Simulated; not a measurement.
# P8Sr6, PBE: a self-consistent calculation at fixed positions

Program: an electronic-structure code (development build), plane waves with its own PAW datasets. The cell is a crystal's, with a point defect. It was generated, and needn't be a real material.

## Input

Lengths are in Å, energies in eV and positions fractional. Keys for the starting density, mixing and convergence are left out.

```yaml
crystal:
  lattice:
    - [-7.127735, 0.123332, 3.01686]
    - [0.028004, -0.009507, 6.102302]
    - [-0.141599, 8.902348, 3.037008]
  atoms:
    - { symbol: P, position: [0.991733, 0.259686, 0.993267] }
    - { symbol: Sr, position: [0.504586, 0.499519, 0.504275] }
    - { symbol: P, position: [0.838171, 0.831551, 0.004322] }
    - { symbol: P, position: [0.162192, 0.676755, 0.000227] }
    - { symbol: Sr, position: [0.665209, 0.915746, 0.504461] }
    - { symbol: P, position: [0.335434, 0.089075, 0.495249] }
    - { symbol: Sr, position: [0.509207, 0.149036, 0.169219] }
    - { symbol: Sr, position: [0.491387, 0.835733, 0.830636] }
    - { symbol: Sr, position: [0.992141, 0.916455, 0.664862] }
    - { symbol: Sr, position: [0.004794, 0.577812, 0.335991] }
    - { symbol: P, position: [0.314953, 0.424776, 0.848396] }
    - { symbol: P, position: [0.681912, 0.596583, 0.156625] }
    - { symbol: P, position: [0.189376, 0.003771, 0.342661] }
    - { symbol: P, position: [0.812742, 0.522195, 0.65611] }
kpoints:
  mp_grid: { grid: [3, 4, 2], shift: [0.5, 0.0, 0.0] }
magnetization:
  spin_polarized: false
scf:
  occupations: { method: fermi_dirac }
  lower_state_search: "off"
hamiltonian:
  pseudopotentials: { kind: paw }
  xc: pbe
basis:
  ecutwfc: 420
```

## Result

- Free energy: -27312.9779 eV per cell, -1950.9270 eV per atom (its zero depends on the PAW datasets)
- Energy extrapolated to zero smearing: -27312.8606 eV per cell
- Valence electrons: 100
- k-points at the start of the run: 14
- Spin: not polarised

Electrons near each atom are the smooth valence density's integral over a sphere (radii in Å: P 1.39, Sr 1.40). The spheres may overlap, only waves up to 11 Å⁻¹ are summed, and the values aren't ionic charges.

| Atom | Electrons |
|---|---|
| P 1 | 3.77 |
| Sr 2 | 8.07 |
| P 3 | 4.52 |
| P 4 | 4.48 |
| Sr 5 | 8.72 |
| P 6 | 4.78 |
| Sr 7 | 8.06 |
| Sr 8 | 8.04 |
| Sr 9 | 8.04 |
| Sr 10 | 8.05 |
| P 11 | 4.36 |
| P 12 | 4.40 |
| P 13 | 4.42 |
| P 14 | 4.57 |

Long-wave Fourier components of the smooth valence density, as its integral over the cell times exp(-iG·r), in electrons:

| h k l | d, Å | Re | Im |
|---|---|---|---|
| 0 0 1 | 8.903 | -9.27 | 0.40 |
| 1 0 0 | 7.138 | -6.43 | 4.18 |
| 1 0 1 | 5.668 | 2.36 | -3.55 |
| 1 0 -1 | 5.475 | 2.86 | -3.49 |
| 0 1 0 | 5.394 | 3.80 | 13.2 |
| 1 1 1 | 5.353 | 3.63 | 9.97 |
| 0 1 1 | 5.343 | -9.94 | 1.43 |
| 1 1 0 | 5.318 | -11.6 | 4.83 |
| 0 0 2 | 4.451 | 7.80 | -0.54 |
| 0 1 -1 | 4.119 | 6.10 | -6.01 |
| 1 1 2 | 4.093 | 6.56 | -3.11 |
| 0 1 2 | 4.051 | -4.55 | -4.07 |
| 1 1 -1 | 4.048 | -4.78 | -7.40 |
| 1 0 2 | 3.839 | 6.37 | 3.45 |

This state isn't known to be the ground state.
